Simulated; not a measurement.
# Si2S2Hf2, r2SCANh: a self-consistent calculation at fixed positions

Program: an electronic-structure code (development build), plane waves with its own PAW datasets. The cell matches entry 1538432 of the Crystallography Open Database, at 0.997 times its volume per atom.

## Input

Lengths are in Å, energies in eV and positions fractional. Keys for the starting density, mixing and convergence are left out.

```yaml
crystal:
  lattice:
    - [3.516376, 0.0, 0.0]
    - [0.0, 3.516376, 0.0]
    - [0.0, 0.0, 7.991764]
  atoms:
    - { symbol: Si, position: [0.0, 0.0, 0.0] }
    - { symbol: Si, position: [0.5, 0.5, 0.0] }
    - { symbol: S, position: [0.0, 0.5, 0.615] }
    - { symbol: S, position: [0.5, 0.0, 0.385] }
    - { symbol: Hf, position: [0.0, 0.5, 0.269] }
    - { symbol: Hf, position: [0.5, 0.0, 0.731] }
kpoints:
  mp_grid: { grid: [3, 3, 2], shift: [0, 0, 0] }
magnetization:
  spin_polarized: false
scf:
  occupations: { method: gaussian, width: 0.0492 }
hamiltonian:
  pseudopotentials: { kind: paw }
  xc: r2scanh
basis:
  ecutwfc: 500
```

## Result

The hybrid ran on the mesh above. Its free energy and density were then corrected to a 5×5×3 mesh, by adding the change that an r2SCAN run showed between the two meshes.

- Free energy: -34559.5817 eV per cell, -5759.9303 eV per atom (its zero depends on the PAW datasets)
- Valence electrons: 72
- k-points at the start of the run: 6
- Spin: not polarised

Electrons near each atom are the smooth valence density's integral over a sphere (radii in Å: Si 1.40, S 1.32, Hf 1.40). The spheres may overlap, only waves up to 11 Å⁻¹ are summed, and the values aren't ionic charges.

| Atom | Electrons |
|---|---|
| Si 1 | 3.72 |
| Si 2 | 3.72 |
| S 3 | 5.55 |
| S 4 | 5.55 |
| Hf 5 | 24.02 |
| Hf 6 | 24.02 |

Long-wave Fourier components of the smooth valence density, as its integral over the cell times exp(-iG·r), in electrons:

| h k l | d, Å | Re | Im |
|---|---|---|---|
| 0 0 1 | 7.992 | -7.02 | 0.00 |
| 0 0 2 | 3.996 | -34.5 | 0.00 |
| 0 1 1 | 3.219 | 0.00 | 32.1 |
| 0 1 -1 | 3.219 | 0.00 | -32.1 |
| 1 0 1 | 3.219 | 0.00 | -32.1 |
| 1 0 -1 | 3.219 | 0.00 | 32.1 |
| 0 0 3 | 2.664 | 14.7 | 0.00 |
| 0 1 2 | 2.640 | 0.00 | -3.28 |
| 0 1 -2 | 2.640 | 0.00 | 3.28 |
| 1 0 2 | 2.640 | 0.00 | 3.28 |
| 1 0 -2 | 2.640 | 0.00 | -3.28 |
| 1 1 0 | 2.486 | -32.6 | 0.00 |
| 1 -1 0 | 2.486 | -32.6 | 0.00 |
| 1 1 1 | 2.374 | 6.64 | 0.00 |

This state isn't known to be the ground state.
